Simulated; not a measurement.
# Se10Ge2, r2SCAN: a self-consistent calculation at fixed positions

Program: an electronic-structure code (development build), plane waves with its own PAW datasets. The cell is a known structure type with other elements put in, at an estimated volume, with no exact symmetry. It was generated, and needn't be a real material.

## Input

Lengths are in Å, energies in eV and positions fractional. Keys for the starting density, mixing and convergence are left out.

```yaml
crystal:
  lattice:
    - [3.67017092, 6.43503604, 0.0190584]
    - [-3.47154948, 6.32036173, -0.25085356]
    - [0.28865141, -0.14311793, 7.92873056]
  atoms:
    - { symbol: Se, position: [0.357264, 0.333893, 0.542658] }
    - { symbol: Se, position: [0.682717, 0.647518, 0.031556] }
    - { symbol: Se, position: [0.331961, 0.328771, 0.961109] }
    - { symbol: Se, position: [0.691935, 0.660229, 0.458317] }
    - { symbol: Ge, position: [0.328368, 0.325423, 0.255724] }
    - { symbol: Ge, position: [0.651784, 0.65911, 0.731574] }
    - { symbol: Se, position: [0.147452, 0.160206, 0.244562] }
    - { symbol: Se, position: [0.851356, 0.308431, 0.734632] }
    - { symbol: Se, position: [0.68514, 0.162423, 0.247688] }
    - { symbol: Se, position: [0.847219, 0.826666, 0.747379] }
    - { symbol: Se, position: [0.165543, 0.681951, 0.25079] }
    - { symbol: Se, position: [0.300795, 0.862951, 0.759546] }
kpoints:
  mp_grid: { grid: [3, 3, 3], shift: [0.5, 0.5, 0.5] }
magnetization:
  spin_polarized: false
scf:
  occupations: { method: fermi_dirac }
  lower_state_search: "off"
hamiltonian:
  pseudopotentials: { kind: paw }
  xc: r2scan
basis:
  ecutwfc: 500
```

## Result

- Free energy: -63376.8625 eV per cell, -5281.4052 eV per atom (its zero depends on the PAW datasets)
- Energy extrapolated to zero smearing: -63376.5873 eV per cell
- Valence electrons: 188
- k-points at the start of the run: 14
- Spin: not polarised

Electrons near each atom are the smooth valence density's integral over a sphere (radii in Å: Se 1.40, Ge 1.40). The spheres may overlap, only waves up to 11 Å⁻¹ are summed, and the values aren't ionic charges.

| Atom | Electrons |
|---|---|
| Se 1 | 14.77 |
| Se 2 | 14.68 |
| Se 3 | 14.73 |
| Se 4 | 14.89 |
| Ge 5 | 13.83 |
| Ge 6 | 13.88 |
| Se 7 | 14.89 |
| Se 8 | 14.94 |
| Se 9 | 14.82 |
| Se 10 | 14.77 |
| Se 11 | 14.89 |
| Se 12 | 14.88 |

Long-wave Fourier components of the smooth valence density, as its integral over the cell times exp(-iG·r), in electrons:

| h k l | d, Å | Re | Im |
|---|---|---|---|
| 0 0 1 | 7.908 | -1.81 | 0.59 |
| 1 1 0 | 6.372 | -20.4 | -1.50 |
| 1 0 0 | 6.310 | -17.8 | 0.89 |
| 0 1 0 | 6.131 | -22.7 | -3.12 |
| 1 1 -1 | 5.056 | -30.3 | -1.33 |
| 0 1 -1 | 5.052 | 31.4 | -1.19 |
| 1 0 1 | 5.051 | -27.0 | -5.10 |
| 1 1 1 | 4.872 | 29.4 | -1.51 |
| 1 0 -1 | 4.822 | 28.5 | -3.39 |
| 0 1 1 | 4.662 | -27.6 | 0.25 |
| 0 0 2 | 3.954 | -52.3 | -3.24 |
| 2 1 0 | 3.704 | 44.8 | -7.63 |
| 1 2 0 | 3.596 | 44.6 | -2.32 |
| 1 -1 0 | 3.562 | 45.1 | -8.18 |

This state isn't known to be the ground state.
